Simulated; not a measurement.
# Au4Se8Na4, a composed functional: a self-consistent calculation at fixed positions

Program: an electronic-structure code (development build), plane waves with its own PAW datasets. The cell is disordered. It was generated, and needn't be a real material.

## Input

Lengths are in Å, energies in eV and positions fractional. Keys for the starting density, mixing and convergence are left out.

```yaml
crystal:
  lattice:
    - [7.741376, -0.391457, -1.228568]
    - [-0.285488, 8.462072, -1.715701]
    - [0.059468, 0.284888, 5.93768]
  atoms:
    - { symbol: Au, position: [0.562814, 0.984585, 0.910406] }
    - { symbol: Au, position: [0.410495, 0.60385, 0.771077] }
    - { symbol: Au, position: [0.232783, 0.811044, 0.084033] }
    - { symbol: Au, position: [0.254981, 0.860089, 0.582587] }
    - { symbol: Se, position: [0.503334, 0.048641, 0.368376] }
    - { symbol: Se, position: [0.33634, 0.183509, 0.710283] }
    - { symbol: Se, position: [0.785567, 0.209174, 0.282953] }
    - { symbol: Se, position: [0.362799, 0.405363, 0.082376] }
    - { symbol: Na, position: [0.068855, 0.52539, 0.416219] }
    - { symbol: Na, position: [0.901473, 0.579828, 0.893782] }
    - { symbol: Na, position: [0.15101, 0.158947, 0.236784] }
    - { symbol: Na, position: [0.924947, 0.944088, 0.786913] }
    - { symbol: Se, position: [0.66293, 0.297822, 0.8787] }
    - { symbol: Se, position: [0.585926, 0.75533, 0.202275] }
    - { symbol: Se, position: [0.573937, 0.40261, 0.476443] }
    - { symbol: Se, position: [0.930518, 0.843492, 0.28876] }
kpoints:
  mp_grid: { grid: [3, 2, 3], shift: [0.0, 0.0, 0.0] }
magnetization:
  spin_polarized: false
scf:
  occupations: { method: fermi_dirac }
  lower_state_search: "off"
hamiltonian:
  pseudopotentials: { kind: paw }
  xc: { exchange: { rpw86: 0.69, pbe: 0.31 }, correlation: vwn5 }
basis:
  ecutwfc: 420
```

## Result

- Free energy: -103456.6160 eV per cell, -6466.0385 eV per atom (its zero depends on the PAW datasets)
- Energy extrapolated to zero smearing: -103456.4862 eV per cell
- Valence electrons: 240
- k-points at the start of the run: 10
- Spin: not polarised

Electrons near each atom are the smooth valence density's integral over a sphere (radii in Å: Au 1.40, Se 1.40, Na 1.40). The spheres may overlap, only waves up to 11 Å⁻¹ are summed, and the values aren't ionic charges.

| Atom | Electrons |
|---|---|
| Au 1 | 17.74 |
| Au 2 | 17.75 |
| Au 3 | 17.76 |
| Au 4 | 17.76 |
| Se 5 | 14.90 |
| Se 6 | 14.97 |
| Se 7 | 14.91 |
| Se 8 | 14.92 |
| Na 9 | 8.19 |
| Na 10 | 8.21 |
| Na 11 | 8.27 |
| Na 12 | 8.22 |
| Se 13 | 14.92 |
| Se 14 | 14.85 |
| Se 15 | 14.92 |
| Se 16 | 14.94 |

Long-wave Fourier components of the smooth valence density, as the integral over the cell of the density times exp(-iG·r), in electrons:

| h k l | d, Å | Re | Im |
|---|---|---|---|
| 0 1 0 | 8.515 | 22.3 | 7.08 |
| 1 0 0 | 7.739 | -52.5 | -15.1 |
| 1 -1 0 | 5.952 | -19.8 | -21.9 |
| 0 0 1 | 5.802 | 11.2 | -11.6 |
| 1 1 0 | 5.525 | 27.3 | 18.3 |
| 0 1 -1 | 5.201 | -7.74 | 18.7 |
| 1 0 -1 | 5.042 | -23.9 | 23.8 |
| 1 1 -1 | 4.523 | -3.96 | 0.65 |
| 0 1 1 | 4.471 | 1.42 | -2.21 |
| 1 0 1 | 4.325 | 7.01 | -13.3 |
| 0 2 0 | 4.258 | -10.3 | 23.8 |
| 1 -1 -1 | 4.174 | -11.4 | 20.6 |
| 1 -1 1 | 4.136 | 13.6 | 16.5 |
| 2 0 0 | 3.869 | 5.93 | 6.61 |

This state isn't known to be the ground state.
